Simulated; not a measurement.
# Ru3Tl3IY2, revPBE +U: a self-consistent calculation at fixed positions

Program: an electronic-structure code (development build), plane waves with its own PAW datasets. The cell is a crystal's, with a point defect. It was generated, and needn't be a real material.

## Input

Lengths are in Å, energies in eV and positions fractional. Keys for the starting density, mixing and convergence are left out.

```yaml
crystal:
  lattice:
    - [4.402107, 7.070626, -0.408727]
    - [-3.923371, 6.794227, -0.044698]
    - [-0.176236, -0.126737, 3.903816]
  atoms:
    - { symbol: Ru, position: [0.018033, 0.988446, 0.563839] }
    - { symbol: Tl, position: [0.243471, 0.760123, 0.947197] }
    - { symbol: Tl, position: [0.716642, 0.019966, 0.996958] }
    - { symbol: Tl, position: [0.014995, 0.263981, 0.064979] }
    - { symbol: Ru, position: [0.353737, 0.362331, 0.001741] }
    - { symbol: Ru, position: [0.666406, 0.664807, 0.969485] }
    - { symbol: I, position: [0.592803, 0.419998, 0.486824] }
    - { symbol: "Y", position: [0.426071, 0.020868, 0.472494] }
    - { symbol: "Y", position: [0.963758, 0.619409, 0.525231] }
kpoints:
  mp_grid: { grid: [3, 3, 5], shift: [0.0, 0.5, 0.0] }
magnetization:
  spin_polarized: false
scf:
  occupations: { method: fermi_dirac }
  lower_state_search: "off"
hamiltonian:
  pseudopotentials: { kind: paw }
  xc: revpbe
  hubbard:
    projectors: all-electron-ortho-atomic
    sites: [{ species: Ru, l: d, u_eff: 2.76 }]
total_charge: -1
basis:
  ecutwfc: 420
```

## Result

- Free energy: -67219.4153 eV per cell, -7468.8239 eV per atom (its zero depends on the PAW datasets)
- Energy extrapolated to zero smearing: -67219.2872 eV per cell
- Valence electrons: 127
- k-points at the start of the run: 23
- Spin: not polarised

Electrons near each atom are the smooth valence density's integral over a sphere (radii in Å: Ru 1.40, Tl 1.40, I 1.40, Y 1.40). The spheres may overlap, only waves up to 11 Å⁻¹ are summed, and the values aren't ionic charges.

| Atom | Electrons |
|---|---|
| Ru 1 | 15.26 |
| Tl 2 | 11.58 |
| Tl 3 | 11.39 |
| Tl 4 | 11.35 |
| Ru 5 | 15.01 |
| Ru 6 | 15.02 |
| I 7 | 15.06 |
| Y 8 | 8.83 |
| Y 9 | 8.83 |

Eigenvalues of the Hubbard occupation matrices (for one spin):

- Ru 1 4d: 0.73 0.74 0.80 0.81 0.83
- Ru 5 4d: 0.61 0.68 0.83 0.86 0.89
- Ru 6 4d: 0.62 0.71 0.82 0.85 0.89

Long-wave Fourier components of the smooth valence density, as its integral over the cell times exp(-iG·r), in electrons:

| h k l | d, Å | Re | Im |
|---|---|---|---|
| 1 0 0 | 7.315 | -4.15 | 4.41 |
| 0 1 0 | 6.917 | -2.20 | -1.10 |
| 1 1 0 | 6.911 | 11.0 | 1.21 |
| 1 -1 0 | 4.144 | 20.7 | -5.94 |
| 2 1 0 | 4.140 | 12.8 | -12.6 |
| 1 2 0 | 3.923 | 11.2 | 2.07 |
| 0 0 1 | 3.887 | 12.1 | 5.24 |
| 2 0 0 | 3.658 | 8.76 | -9.93 |
| 1 0 -1 | 3.597 | -8.05 | -6.54 |
| 1 1 -1 | 3.479 | -10.7 | -3.53 |
| 0 2 0 | 3.458 | 8.01 | 5.17 |
| 2 2 0 | 3.455 | 7.01 | 1.79 |
| 0 1 1 | 3.449 | -15.8 | 4.52 |
| 0 1 -1 | 3.331 | 2.43 | -1.50 |

This state isn't known to be the ground state.
